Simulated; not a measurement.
# LiRh3, a composed functional: a self-consistent calculation at fixed positions

Program: an electronic-structure code (development build), plane waves with its own PAW datasets. The cell is a known structure type with other elements put in, at an estimated volume. It was generated, and needn't be a real material.

## Input

Lengths are in Å, energies in eV and positions fractional. Keys for the starting density, mixing and convergence are left out.

```yaml
crystal:
  lattice:
    - [0.0, 0.0, 4.64610116]
    - [2.65875161, 0.0, 0.0]
    - [1.32937631, 4.32477435, -2.32305007]
  atoms:
    - { symbol: Li, position: [0.981, 0.0, 0.0] }
    - { symbol: Rh, position: [0.5, 0.5, 0.0] }
    - { symbol: Rh, position: [0.062, 0.2455, 0.509] }
    - { symbol: Rh, position: [0.553, 0.7545, 0.491] }
kpoints:
  mp_grid: { grid: [5, 7, 4], shift: [0.0, 0.0, 0.5] }
magnetization:
  spin_polarized: false
scf:
  occupations: { method: fermi_dirac, width: 0.1445 }
  lower_state_search: "off"
hamiltonian:
  pseudopotentials: { kind: paw }
  xc: { exchange: slater, correlation: pbe }
basis:
  ecutwfc: 420
```

## Result

- Free energy: -18884.7839 eV per cell, -4721.1960 eV per atom (its zero depends on the PAW datasets)
- Energy extrapolated to zero smearing: -18884.6609 eV per cell
- Valence electrons: 54
- k-points at the start of the run: 70
- Spin: not polarised

Electrons near each atom are the smooth valence density's integral over a sphere (radii in Å: Li 1.40, Rh 1.40). The spheres may overlap, only waves up to 11 Å⁻¹ are summed, and the values aren't ionic charges.

| Atom | Electrons |
|---|---|
| Li 1 | 3.30 |
| Rh 2 | 16.34 |
| Rh 3 | 16.36 |
| Rh 4 | 16.36 |

Long-wave Fourier components of the smooth valence density, as its integral over the cell times exp(-iG·r), in electrons:

| h k l | d, Å | Re | Im |
|---|---|---|---|
| 0 0 1 | 4.325 | -11.0 | 0.00 |
| 1 0 0 | 4.093 | -11.0 | -0.41 |
| 1 0 -1 | 4.093 | -11.0 | -0.41 |
| 0 1 0 | 2.541 | -6.80 | 0.00 |
| 0 1 1 | 2.541 | -6.80 | 0.00 |
| 1 0 1 | 2.450 | -6.54 | 1.61 |
| 1 0 -2 | 2.450 | -6.54 | 1.61 |
| 2 0 -1 | 2.323 | -2.56 | 11.1 |
| 1 1 0 | 2.308 | 3.97 | -14.9 |
| 1 -1 -1 | 2.308 | 3.97 | -14.9 |
| 0 0 2 | 2.162 | 23.6 | 0.00 |
| 2 0 0 | 2.046 | 18.4 | -8.66 |
| 2 0 -2 | 2.046 | 18.4 | -8.66 |
| 1 1 1 | 2.036 | 13.1 | 12.8 |

This state isn't known to be the ground state.
